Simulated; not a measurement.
# Ni8B4, PBEsol: a self-consistent calculation at fixed positions

Program: an electronic-structure code (development build), plane waves with its own PAW datasets. The cell is a known structure type with other elements put in, at an estimated volume. It was generated, and needn't be a real material.

## Input

Lengths are in Å, energies in eV and positions fractional. Keys for the starting density, mixing and convergence are left out.

```yaml
crystal:
  lattice:
    - [5.142995, 0.0, 0.0]
    - [0.0, 3.77659, 0.0]
    - [0.0, 0.0, 7.059756]
  atoms:
    - { symbol: Ni, position: [0.167, 0.25, 0.577] }
    - { symbol: Ni, position: [0.333, 0.75, 0.077] }
    - { symbol: Ni, position: [0.667, 0.25, 0.923] }
    - { symbol: Ni, position: [0.833, 0.75, 0.423] }
    - { symbol: Ni, position: [0.026, 0.25, 0.2] }
    - { symbol: Ni, position: [0.474, 0.75, 0.7] }
    - { symbol: Ni, position: [0.526, 0.25, 0.3] }
    - { symbol: Ni, position: [0.974, 0.75, 0.8] }
    - { symbol: B, position: [0.73, 0.25, 0.6] }
    - { symbol: B, position: [0.77, 0.75, 0.1] }
    - { symbol: B, position: [0.23, 0.25, 0.9] }
    - { symbol: B, position: [0.27, 0.75, 0.4] }
kpoints:
  mp_grid: { grid: [4, 5, 3], shift: [0.5, 0.5, 0.0] }
magnetization:
  spin_polarized: false
scf:
  occupations: { method: fermi_dirac }
  lower_state_search: "off"
hamiltonian:
  pseudopotentials: { kind: paw }
  xc: pbesol
basis:
  ecutwfc: 420
```

## Result

- Free energy: -47047.7112 eV per cell, -3920.6426 eV per atom (its zero depends on the PAW datasets)
- Energy extrapolated to zero smearing: -47047.5692 eV per cell
- Valence electrons: 156
- k-points at the start of the run: 12
- Spin: not polarised

Electrons near each atom are the smooth valence density's integral over a sphere (radii in Å: Ni 1.38, B 1.15). The spheres may overlap, only waves up to 11 Å⁻¹ are summed, and the values aren't ionic charges.

| Atom | Electrons |
|---|---|
| Ni 1 | 17.67 |
| Ni 2 | 17.67 |
| Ni 3 | 17.67 |
| Ni 4 | 17.67 |
| Ni 5 | 17.56 |
| Ni 6 | 17.56 |
| Ni 7 | 17.56 |
| Ni 8 | 17.56 |
| B 9 | 2.45 |
| B 10 | 2.45 |
| B 11 | 2.45 |
| B 12 | 2.45 |

Long-wave Fourier components of the smooth valence density, as the integral over the cell of the density times exp(-iG·r), in electrons:

| h k l | d, Å | Re | Im |
|---|---|---|---|
| 1 0 1 | 4.157 | -7.61 | 0.00 |
| 1 0 -1 | 4.157 | -7.61 | 0.00 |
| 0 0 2 | 3.530 | -12.1 | 0.00 |
| 0 1 1 | 3.330 | -24.1 | 0.00 |
| 0 1 -1 | 3.330 | 24.1 | 0.00 |
| 1 0 2 | 2.910 | -38.8 | 0.00 |
| 1 0 -2 | 2.910 | 38.8 | 0.00 |
| 1 1 1 | 2.795 | 34.0 | 0.00 |
| 1 1 -1 | 2.795 | 34.0 | 0.00 |
| 1 -1 1 | 2.795 | -34.0 | 0.00 |
| 1 -1 -1 | 2.795 | -34.0 | 0.00 |
| 2 0 0 | 2.571 | 18.6 | 0.00 |
| 2 0 1 | 2.416 | 5.13 | 0.00 |
| 2 0 -1 | 2.416 | -5.13 | 0.00 |

This state isn't known to be the ground state. Spin polarisation was switched off, and a magnetic state may lie much lower.
